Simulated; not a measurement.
# K2Ag2Sb2, PBEsol: a self-consistent calculation at fixed positions

Program: an electronic-structure code (development build), plane waves with its own PAW datasets. The cell is a known structure type with other elements put in, at an estimated volume. It was generated, and needn't be a real material.

## Input

Lengths are in Å, energies in eV and positions fractional. Keys for the starting density, mixing and convergence are left out.

```yaml
crystal:
  lattice:
    - [4.643904, 0.0, 0.0]
    - [-2.321952, 4.021744, 0.0]
    - [0.0, 0.0, 10.740307]
  atoms:
    - { symbol: K, position: [0.0, 0.0, 0.0] }
    - { symbol: K, position: [0.0, 0.0, 0.5] }
    - { symbol: Ag, position: [0.3333, 0.6667, 0.75] }
    - { symbol: Ag, position: [0.6666, 0.3333, 0.25] }
    - { symbol: Sb, position: [0.3333, 0.6667, 0.25] }
    - { symbol: Sb, position: [0.6666, 0.3333, 0.75] }
kpoints:
  mp_grid: { grid: [5, 5, 2], shift: [0.0, 0.0, 0.0] }
magnetization:
  spin_polarized: false
scf:
  occupations: { method: fermi_dirac }
  lower_state_search: "off"
hamiltonian:
  pseudopotentials: { kind: paw }
  xc: pbesol
basis:
  ecutwfc: 420
```

## Result

- Free energy: -30893.8944 eV per cell, -5148.9824 eV per atom (its zero depends on the PAW datasets)
- Energy extrapolated to zero smearing: -30893.8271 eV per cell
- Valence electrons: 86
- k-points at the start of the run: 18
- Spin: not polarised

Electrons near each atom are the smooth valence density's integral over a sphere (radii in Å: K 1.40, Ag 1.40, Sb 1.40). The spheres may overlap, only waves up to 11 Å⁻¹ are summed, and the values aren't ionic charges.

| Atom | Electrons |
|---|---|
| K 1 | 7.82 |
| K 2 | 7.82 |
| Ag 3 | 18.12 |
| Ag 4 | 18.12 |
| Sb 5 | 13.13 |
| Sb 6 | 13.13 |

Long-wave Fourier components of the smooth valence density, as its integral over the cell times exp(-iG·r), in electrons:

| h k l | d, Å | Re | Im |
|---|---|---|---|
| 0 0 2 | 5.370 | -43.7 | 0.00 |
| 0 1 0 | 4.022 | -13.3 | 0.00 |
| 1 0 0 | 4.022 | -13.4 | -0.01 |
| 1 -1 0 | 4.022 | -13.4 | -0.01 |
| 0 1 1 | 3.766 | -6.92 | 0.00 |
| 0 1 -1 | 3.766 | 6.92 | 0.00 |
| 1 0 1 | 3.766 | 6.92 | 0.00 |
| 1 0 -1 | 3.766 | -6.92 | 0.00 |
| 1 -1 1 | 3.766 | -6.92 | 0.00 |
| 1 -1 -1 | 3.766 | 6.92 | 0.00 |
| 0 1 2 | 3.219 | 33.3 | 0.00 |
| 0 1 -2 | 3.219 | 33.3 | 0.00 |
| 1 0 2 | 3.219 | 33.3 | 0.01 |
| 1 0 -2 | 3.219 | 33.3 | 0.01 |

This state isn't known to be the ground state.
